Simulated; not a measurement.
# In4Ni2S8, PBEsol: a self-consistent calculation at fixed positions

Program: an electronic-structure code (development build), plane waves with its own PAW datasets. The cell is strained, with displaced atoms. It was generated, and needn't be a real material.

## Input

Lengths are in Å, energies in eV and positions fractional. Keys for the starting density, mixing and convergence are left out.

```yaml
crystal:
  lattice:
    - [0.116081, 5.235587, 5.173945]
    - [5.253408, 0.008554, 5.281473]
    - [5.34291, 5.432616, -0.080948]
  atoms:
    - { symbol: In, position: [0.635984, 0.626438, 0.602102] }
    - { symbol: In, position: [0.119547, 0.632427, 0.611593] }
    - { symbol: In, position: [0.61535, 0.621739, 0.145139] }
    - { symbol: In, position: [0.597339, 0.131568, 0.635694] }
    - { symbol: Ni, position: [0.009022, 0.014855, 0.969442] }
    - { symbol: Ni, position: [0.218417, 0.27067, 0.264398] }
    - { symbol: S, position: [0.393928, 0.380944, 0.380251] }
    - { symbol: S, position: [0.39767, 0.883652, 0.859548] }
    - { symbol: S, position: [0.402365, 0.379295, 0.851637] }
    - { symbol: S, position: [0.86321, 0.40535, 0.863947] }
    - { symbol: S, position: [0.849262, 0.366901, 0.39839] }
    - { symbol: S, position: [0.864122, 0.868482, 0.859339] }
    - { symbol: S, position: [0.414677, 0.82563, 0.381084] }
    - { symbol: S, position: [0.852382, 0.874095, 0.409472] }
kpoints:
  mp_grid: { grid: [3, 3, 3], shift: [0.0, 0.5, 0.5] }
magnetization:
  spin_polarized: false
scf:
  occupations: { method: gaussian, width: 0.027 }
  lower_state_search: "off"
hamiltonian:
  pseudopotentials: { kind: paw }
  xc: pbesol
basis:
  ecutwfc: 420
```

## Result

- Free energy: -40793.4643 eV per cell, -2913.8189 eV per atom (its zero depends on the PAW datasets)
- Energy extrapolated to zero smearing: -40793.4591 eV per cell
- Valence electrons: 136
- k-points at the start of the run: 14
- Spin: not polarised

Electrons near each atom are the smooth valence density's integral over a sphere (radii in Å: In 1.40, Ni 1.38, S 1.32). The spheres may overlap, only waves up to 11 Å⁻¹ are summed, and the values aren't ionic charges.

| Atom | Electrons |
|---|---|
| In 1 | 11.70 |
| In 2 | 11.56 |
| In 3 | 11.65 |
| In 4 | 11.73 |
| Ni 5 | 17.23 |
| Ni 6 | 17.25 |
| S 7 | 5.42 |
| S 8 | 5.36 |
| S 9 | 5.31 |
| S 10 | 5.31 |
| S 11 | 5.45 |
| S 12 | 5.30 |
| S 13 | 5.48 |
| S 14 | 5.36 |

Long-wave Fourier components of the smooth valence density, as its integral over the cell times exp(-iG·r), in electrons:

| h k l | d, Å | Re | Im |
|---|---|---|---|
| 0 0 1 | 6.235 | -5.94 | 3.02 |
| 1 1 1 | 6.111 | -0.70 | -0.70 |
| 0 1 0 | 6.097 | -3.10 | -0.83 |
| 1 0 0 | 5.934 | -0.29 | 1.15 |
| 1 0 1 | 5.324 | 1.29 | 0.06 |
| 1 1 0 | 5.266 | -1.11 | -3.51 |
| 0 1 1 | 5.237 | 4.55 | 5.32 |
| 0 1 -1 | 3.813 | 29.3 | -9.44 |
| 1 1 2 | 3.809 | 29.8 | 2.94 |
| 1 2 1 | 3.725 | 29.8 | -4.77 |
| 1 0 -1 | 3.702 | 28.7 | -1.89 |
| 2 1 1 | 3.679 | 29.3 | 2.64 |
| 1 -1 0 | 3.663 | 29.4 | 3.20 |
| 1 0 2 | 3.268 | 24.4 | 28.1 |

This state isn't known to be the ground state.
